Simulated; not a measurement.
# Te4Th2I4, B3LYP: a self-consistent calculation at fixed positions

Program: an electronic-structure code (development build), plane waves with its own PAW datasets. The cell matches entry 1526370 of the Crystallography Open Database, at 1.049 times its volume per atom.

## Input

Lengths are in Å, energies in eV and positions fractional. Keys for the starting density, mixing and convergence are left out.

```yaml
crystal:
  lattice:
    - [7.764159, 0.0, 0.0]
    - [3.882079, -7.282582, 0.0]
    - [2.847878, 0.0, -7.315754]
  atoms:
    - { symbol: Te, position: [0.1343, 0.0, 0.6549] }
    - { symbol: Te, position: [0.8657, 0.0, 0.3451] }
    - { symbol: Th, position: [0.1415, 0.717, 0.0] }
    - { symbol: Th, position: [0.8585, 0.283, 0.0] }
    - { symbol: Te, position: [0.6537, 0.0, 0.125] }
    - { symbol: Te, position: [0.3463, 0.0, 0.875] }
    - { symbol: I, position: [0.4366, 0.5846, 0.2549] }
    - { symbol: I, position: [0.9788, 0.5846, 0.7451] }
    - { symbol: I, position: [0.5634, 0.4154, 0.7451] }
    - { symbol: I, position: [0.0212, 0.4154, 0.2549] }
kpoints:
  mp_grid: { grid: [2, 2, 2], shift: [0, 0, 0] }
magnetization:
  spin_polarized: false
scf:
  occupations: { method: fermi_dirac }
hamiltonian:
  pseudopotentials: { kind: paw }
  xc: b3lyp
basis:
  ecutwfc: 420
```

## Result

The hybrid ran on the mesh above. Its free energy and density were then corrected to a 3×3×3 mesh, by adding the change that a BLYP run showed between the two meshes.

- Free energy: -84598.8950 eV per cell, -8459.8895 eV per atom (its zero depends on the PAW datasets)
- Valence electrons: 156
- k-points at the start of the run: 6
- Spin: not polarised

Electrons near each atom are the smooth valence density's integral over a sphere (radii in Å: Te 1.40, Th 1.40, I 1.40). The spheres may overlap, only waves up to 11 Å⁻¹ are summed, and the values aren't ionic charges.

| Atom | Electrons |
|---|---|
| Te 1 | 14.13 |
| Te 2 | 14.13 |
| Th 3 | 8.38 |
| Th 4 | 8.38 |
| Te 5 | 14.13 |
| Te 6 | 14.13 |
| I 7 | 15.16 |
| I 8 | 15.16 |
| I 9 | 15.16 |
| I 10 | 15.16 |

Long-wave Fourier components of the smooth valence density, as its integral over the cell times exp(-iG·r), in electrons:

| h k l | d, Å | Re | Im |
|---|---|---|---|
| 0 0 1 | 7.316 | 21.2 | 0.00 |
| 0 1 0 | 7.283 | 0.65 | 0.00 |
| 1 0 0 | 6.480 | 16.0 | 0.00 |
| 1 1 0 | 6.480 | 16.0 | 0.00 |
| 1 0 1 | 5.893 | 7.02 | 0.00 |
| 1 1 1 | 5.893 | 7.02 | 0.00 |
| 0 1 1 | 5.161 | 2.23 | 0.00 |
| 0 1 -1 | 5.161 | 2.23 | 0.00 |
| 1 0 -1 | 4.218 | -25.6 | 0.00 |
| 1 1 -1 | 4.218 | -25.6 | 0.00 |
| 1 -1 0 | 4.032 | -12.8 | 0.00 |
| 1 2 0 | 4.032 | -12.8 | 0.00 |
| 1 -1 1 | 3.878 | 34.4 | 0.00 |
| 1 2 1 | 3.878 | 34.4 | 0.00 |

This state isn't known to be the ground state.
